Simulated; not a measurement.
# YSi2Pt2, PBEsol: a self-consistent calculation at fixed positions

Program: an electronic-structure code (development build), plane waves with its own PAW datasets. The cell is strained, with displaced atoms. It was generated, and needn't be a real material.

## Input

Lengths are in Å, energies in eV and positions fractional. Keys for the starting density, mixing and convergence are left out.

```yaml
crystal:
  lattice:
    - [-0.061699, 4.120839, -0.043927]
    - [3.919597, -0.061699, -0.055127]
    - [1.993962, 2.081375, -4.811304]
  atoms:
    - { symbol: "Y", position: [0.02318, 0.081457, 0.994058] }
    - { symbol: Si, position: [0.356693, 0.336528, 0.250012] }
    - { symbol: Si, position: [0.626641, 0.609221, 0.744423] }
    - { symbol: Pt, position: [0.782331, 0.251367, 0.465429] }
    - { symbol: Pt, position: [0.276193, 0.798373, 0.520918] }
kpoints:
  mp_grid: { grid: [5, 5, 4], shift: [0.0, 0.5, 0.5] }
magnetization:
  spin_polarized: false
scf:
  occupations: { method: cold, width: 0.096 }
  lower_state_search: "off"
hamiltonian:
  pseudopotentials: { kind: paw }
  xc: pbesol
basis:
  ecutwfc: 420
```

## Result

- Free energy: -29808.3065 eV per cell, -5961.6613 eV per atom (its zero depends on the PAW datasets)
- Energy extrapolated to zero smearing: -29808.3075 eV per cell
- Valence electrons: 55
- k-points at the start of the run: 50
- Spin: not polarised

Electrons near each atom are the smooth valence density's integral over a sphere (radii in Å: Y 1.40, Si 1.40, Pt 1.40). The spheres may overlap, only waves up to 11 Å⁻¹ are summed, and the values aren't ionic charges.

| Atom | Electrons |
|---|---|
| Y 1 | 9.10 |
| Si 2 | 4.89 |
| Si 3 | 4.33 |
| Pt 4 | 17.66 |
| Pt 5 | 17.75 |

Long-wave Fourier components of the smooth valence density, as its integral over the cell times exp(-iG·r), in electrons:

| h k l | d, Å | Re | Im |
|---|---|---|---|
| 0 0 1 | 4.760 | -20.8 | -0.94 |
| 1 0 1 | 3.811 | 7.94 | -1.51 |
| 1 0 0 | 3.750 | 4.67 | -1.20 |
| 0 1 1 | 3.659 | -4.82 | -2.57 |
| 0 1 0 | 3.587 | 7.06 | -4.11 |
| 1 -1 0 | 2.884 | -14.0 | 2.13 |
| 1 1 1 | 2.795 | -12.9 | 3.44 |
| 1 0 2 | 2.541 | -0.83 | 0.34 |
| 0 1 2 | 2.500 | 12.9 | -2.16 |
| 1 0 -1 | 2.487 | 1.49 | 0.10 |
| 1 -1 -1 | 2.472 | 20.3 | 0.12 |
| 1 -1 1 | 2.461 | 21.1 | 1.87 |
| 1 1 2 | 2.448 | 18.3 | -6.07 |
| 0 1 -1 | 2.432 | 4.53 | -2.02 |

This state isn't known to be the ground state.
